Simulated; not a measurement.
# C4O4, r2SCAN: a self-consistent calculation at fixed positions

Program: an electronic-structure code (development build), plane waves with its own PAW datasets. The cell is strained, with displaced atoms. It was generated, and needn't be a real material.

## Input

Lengths are in Å, energies in eV and positions fractional. Keys for the starting density, mixing and convergence are left out.

```yaml
crystal:
  lattice:
    - [5.65509489, -0.00132738, -0.01675423]
    - [-0.00132738, 5.61916776, -0.01316485]
    - [-0.01675423, -0.01316485, 5.63280776]
  atoms:
    - { symbol: C, position: [0.96341039, 0.94075602, 0.95130853] }
    - { symbol: C, position: [0.53525755, 0.03758021, 0.44654007] }
    - { symbol: C, position: [0.46602783, 0.54555861, 0.05852727] }
    - { symbol: C, position: [0.05462738, 0.45859076, 0.5431659] }
    - { symbol: O, position: [0.06848511, 0.07845538, 0.08697573] }
    - { symbol: O, position: [0.43464264, 0.91679929, 0.57287453] }
    - { symbol: O, position: [0.56407721, 0.42238847, 0.92069452] }
    - { symbol: O, position: [0.93819265, 0.56309415, 0.42755541] }
kpoints:
  mp_grid: { grid: [3, 3, 3], shift: [0.5, 0.5, 0.0] }
magnetization:
  spin_polarized: false
scf:
  occupations: { method: fermi_dirac }
  lower_state_search: "off"
hamiltonian:
  pseudopotentials: { kind: paw }
  xc: r2scan
basis:
  ecutwfc: 500
```

## Result

- Free energy: -3272.7101 eV per cell, -409.0888 eV per atom (its zero depends on the PAW datasets)
- Energy extrapolated to zero smearing: -3272.7101 eV per cell
- Valence electrons: 40
- k-points at the start of the run: 14
- Spin: not polarised

Electrons near each atom are the smooth valence density's integral over a sphere (radii in Å: C 1.06, O 0.95). The spheres may overlap, only waves up to 11 Å⁻¹ are summed, and the values aren't ionic charges.

| Atom | Electrons |
|---|---|
| C 1 | 4.17 |
| C 2 | 4.67 |
| C 3 | 4.46 |
| C 4 | 4.93 |
| O 5 | 5.82 |
| O 6 | 5.99 |
| O 7 | 5.92 |
| O 8 | 6.08 |

Long-wave Fourier components of the smooth valence density, as its integral over the cell times exp(-iG·r), in electrons:

| h k l | d, Å | Re | Im |
|---|---|---|---|
| 1 0 0 | 5.655 | -0.16 | -0.61 |
| 0 0 1 | 5.633 | -0.45 | -0.61 |
| 0 1 0 | 5.619 | -0.43 | 0.15 |
| 1 0 -1 | 4.003 | 0.09 | 5.53 |
| 0 1 -1 | 3.987 | 0.58 | -4.58 |
| 1 -1 0 | 3.987 | -0.28 | -3.96 |
| 1 1 0 | 3.985 | -0.24 | -4.61 |
| 1 0 1 | 3.979 | -0.35 | -4.68 |
| 0 1 1 | 3.969 | -0.24 | -5.35 |
| 1 1 -1 | 3.265 | 21.6 | -0.78 |
| 1 -1 -1 | 3.256 | 21.0 | 0.21 |
| 1 -1 1 | 3.253 | 21.7 | -2.17 |
| 1 1 1 | 3.242 | 20.2 | 1.53 |
| 2 0 0 | 2.828 | 18.2 | -0.62 |

This state isn't known to be the ground state.
